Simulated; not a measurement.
# IF4, r2SCAN: a self-consistent calculation at fixed positions

Program: an electronic-structure code (development build), plane waves with its own PAW datasets. The system is an isolated atom, molecule or cluster in a periodic box.

## Input

Lengths are in Å, energies in eV and positions fractional. Keys for the starting density, mixing and convergence are left out.

```yaml
crystal:
  lattice:
    - [14.374233, 0.0, 0.0]
    - [0.0, 14.374468, 0.0]
    - [0.0, 0.0, 14.240643]
  atoms:
    - { symbol: I, position: [0.501830109, 0.496857171, 0.498903606] }
    - { symbol: F, position: [0.438668506, 0.416361853, 0.405288444] }
    - { symbol: F, position: [0.598478196, 0.401515229, 0.521372966] }
    - { symbol: F, position: [0.564933049, 0.580147185, 0.594711556] }
    - { symbol: F, position: [0.401521804, 0.598484771, 0.478743371] }
kpoints:
  mp_grid: { grid: [1, 1, 1], shift: [0.0, 0.0, 0.0] }
magnetization:
  spin_polarized: true
scf:
  occupations: { method: fermi_dirac }
hamiltonian:
  pseudopotentials: { kind: paw }
  xc: r2scan
basis:
  ecutwfc: 500
```

## Result

- Free energy: -10761.5318 eV per cell, -2152.3064 eV per atom (its zero depends on the PAW datasets)
- Energy extrapolated to zero smearing: -10761.5298 eV per cell
- Valence electrons: 45
- k-points at the start of the run: 1
- Spin: collinear
- Total spin moment of the cell: about -1.0 μB

Electrons near each atom are the smooth valence density's integral over a sphere (radii in Å: I 1.40, F 0.96). The spheres may overlap, only waves up to 11 Å⁻¹ are summed, and the values aren't ionic charges. The spin moments are the program's own, from other spheres that don't overlap.

| Atom | Electrons | Spin moment, μB |
|---|---|---|
| I 1 | 15.02 | -0.15 |
| F 2 | 6.67 | -0.10 |
| F 3 | 6.67 | -0.09 |
| F 4 | 6.65 | -0.10 |
| F 5 | 6.63 | -0.11 |

Long-wave Fourier components of the smooth valence density, as its integral over the cell times exp(-iG·r), in electrons:

| h k l | d, Å | Re | Im |
|---|---|---|---|
| 0 1 0 | 14.374 | -39.7 | -0.41 |
| 1 0 0 | 14.374 | -40.4 | 0.31 |
| 0 0 1 | 14.241 | -41.6 | -0.10 |
| 1 1 0 | 10.164 | 38.0 | 0.11 |
| 1 -1 0 | 10.164 | 33.8 | -0.75 |
| 0 1 1 | 10.117 | 34.0 | 0.43 |
| 0 1 -1 | 10.117 | 39.6 | 0.33 |
| 1 0 1 | 10.117 | 33.2 | -0.15 |
| 1 0 -1 | 10.117 | 41.5 | -0.41 |
| 1 1 1 | 8.273 | -29.5 | -0.20 |
| 1 1 -1 | 8.273 | -41.9 | -0.01 |
| 1 -1 1 | 8.273 | -29.9 | 0.61 |
| 1 -1 -1 | 8.273 | -31.6 | 0.75 |
| 0 2 0 | 7.187 | 26.0 | 0.68 |

This state isn't known to be the ground state.
